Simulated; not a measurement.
# WHf, PBEsol with spin-orbit coupling: a self-consistent calculation at fixed positions

Program: an electronic-structure code (development build), plane waves with its own PAW datasets. The cell is a known structure type with other elements put in, at an estimated volume. It was generated, and needn't be a real material.

## Input

Lengths are in Å, energies in eV and positions fractional. Keys for the starting density, mixing and convergence are left out.

```yaml
crystal:
  lattice:
    - [1.70603666, 2.95494023, 0.0]
    - [-1.70603666, 2.95494023, 0.0]
    - [0.0, 0.0, 3.32323411]
  atoms:
    - { symbol: W, position: [0.0, 0.0, 0.0], spin: 1, spin_axis: [0.0, 0.0, 1.0] }
    - { symbol: Hf, position: [0.6667, 0.6666, 0.5] }
kpoints:
  mp_grid: { grid: [6, 6, 5], shift: [0.0, 0.0, 0.5] }
magnetization:
  noncollinear: true
  spin_orbit: true
scf:
  occupations: { method: fermi_dirac, width: 0.0118 }
hamiltonian:
  pseudopotentials: { kind: paw_fr }
  xc: pbesol
basis:
  ecutwfc: 420
```

## Result

- Free energy: -25894.5487 eV per cell, -12947.2744 eV per atom (its zero depends on the PAW datasets)
- Energy extrapolated to zero smearing: -25894.5478 eV per cell
- Valence electrons: 40
- k-points at the start of the run: 63
- Spin: spinor wavefunctions, with every site's spin moment under 0.01 μB

Electrons near each atom are the smooth valence density's integral over a sphere (radii in Å: W 1.40, Hf 1.40). The spheres may overlap, only waves up to 11 Å⁻¹ are summed, and the values aren't ionic charges.

| Atom | Electrons |
|---|---|
| W 1 | 12.97 |
| Hf 2 | 24.83 |

Long-wave Fourier components of the smooth valence density, as its integral over the cell times exp(-iG·r), in electrons:

| h k l | d, Å | Re | Im |
|---|---|---|---|
| 0 0 1 | 3.323 | -10.4 | 0.00 |
| 0 1 0 | 2.955 | -1.38 | 15.0 |
| 1 0 0 | 2.955 | -1.37 | 15.0 |
| 1 1 0 | 2.955 | -1.37 | -15.0 |
| 0 1 1 | 2.208 | 11.4 | -11.7 |
| 0 1 -1 | 2.208 | 11.4 | -11.7 |
| 1 0 1 | 2.208 | 11.4 | -11.7 |
| 1 0 -1 | 2.208 | 11.4 | -11.7 |
| 1 1 1 | 2.208 | 11.4 | 11.7 |
| 1 1 -1 | 2.208 | 11.4 | 11.7 |
| 1 -1 0 | 1.706 | 12.5 | -0.01 |
| 1 2 0 | 1.706 | 12.5 | 0.01 |
| 2 1 0 | 1.706 | 12.5 | 0.00 |
| 0 0 2 | 1.662 | 11.6 | 0.00 |

This state isn't known to be the ground state.
